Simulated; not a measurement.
# Mo4Se8GaCr, a composed functional: a self-consistent calculation at fixed positions

Program: an electronic-structure code (development build), plane waves with its own PAW datasets. The cell is a crystal's, with a point defect. It was generated, and needn't be a real material.

## Input

Lengths are in Å, energies in eV and positions fractional. Keys for the starting density, mixing and convergence are left out.

```yaml
crystal:
  lattice:
    - [0.057512, 7.356756, 0.085569]
    - [3.694524, -3.588606, 5.383177]
    - [3.7627, 3.646612, -5.390749]
  atoms:
    - { symbol: Mo, position: [0.710366, 0.904582, 0.111596] }
    - { symbol: Mo, position: [0.123089, 0.912247, 0.080785] }
    - { symbol: Mo, position: [0.108118, 0.850694, 0.670196] }
    - { symbol: Mo, position: [0.073623, 0.252334, 0.084142] }
    - { symbol: Se, position: [0.382094, 0.142859, 0.86915] }
    - { symbol: Se, position: [0.855752, 0.181524, 0.902789] }
    - { symbol: Se, position: [0.834101, 0.09506, 0.457861] }
    - { symbol: Se, position: [0.85421, 0.566261, 0.863667] }
    - { symbol: Se, position: [0.940611, 0.69098, 0.363826] }
    - { symbol: Se, position: [0.366927, 0.618335, 0.339543] }
    - { symbol: Se, position: [0.387462, 0.701056, 0.924246] }
    - { symbol: Se, position: [0.383022, 0.093281, 0.373892] }
    - { symbol: Ga, position: [0.538523, 0.497477, 0.510467] }
    - { symbol: Cr, position: [0.71387, 0.868705, 0.593809] }
kpoints:
  mp_grid: { grid: [3, 3, 3], shift: [0.5, 0.0, 0.0] }
magnetization:
  spin_polarized: false
scf:
  occupations: { method: fermi_dirac }
  lower_state_search: "off"
hamiltonian:
  pseudopotentials: { kind: paw }
  xc: { exchange: slater, correlation: vwn5 }
total_charge: -1
basis:
  ecutwfc: 420
```

## Result

- Free energy: -69461.4094 eV per cell, -4961.5292 eV per atom (its zero depends on the PAW datasets)
- Energy extrapolated to zero smearing: -69461.2224 eV per cell
- Valence electrons: 212
- k-points at the start of the run: 14
- Spin: not polarised

Electrons near each atom are the smooth valence density's integral over a sphere (radii in Å: Mo 1.40, Se 1.40, Ga 1.40, Cr 1.40). The spheres may overlap, only waves up to 11 Å⁻¹ are summed, and the values aren't ionic charges.

| Atom | Electrons |
|---|---|
| Mo 1 | 12.59 |
| Mo 2 | 12.74 |
| Mo 3 | 12.57 |
| Mo 4 | 12.89 |
| Se 5 | 15.37 |
| Se 6 | 15.22 |
| Se 7 | 15.45 |
| Se 8 | 15.04 |
| Se 9 | 15.39 |
| Se 10 | 14.97 |
| Se 11 | 15.09 |
| Se 12 | 14.99 |
| Ga 13 | 12.13 |
| Cr 14 | 14.23 |

Long-wave Fourier components of the smooth valence density, as its integral over the cell times exp(-iG·r), in electrons:

| h k l | d, Å | Re | Im |
|---|---|---|---|
| 1 0 0 | 6.155 | 7.86 | 6.42 |
| 0 0 1 | 6.153 | 4.81 | -2.06 |
| 0 1 0 | 6.140 | 29.3 | 22.1 |
| 1 -1 1 | 6.026 | -0.42 | 0.95 |
| 0 1 -1 | 5.429 | 1.44 | -12.6 |
| 1 0 1 | 5.278 | 4.07 | -12.2 |
| 1 -1 0 | 5.196 | 10.2 | 3.85 |
| 1 1 0 | 3.812 | 9.84 | 1.62 |
| 1 0 -1 | 3.787 | 24.4 | -12.5 |
| 1 -1 2 | 3.756 | 30.6 | -3.08 |
| 0 1 1 | 3.728 | 7.04 | -13.5 |
| 1 -2 1 | 3.721 | 4.92 | 6.83 |
| 2 -1 1 | 3.677 | 19.8 | -24.3 |
| 1 1 -1 | 3.277 | -15.3 | -27.9 |

This state isn't known to be the ground state.
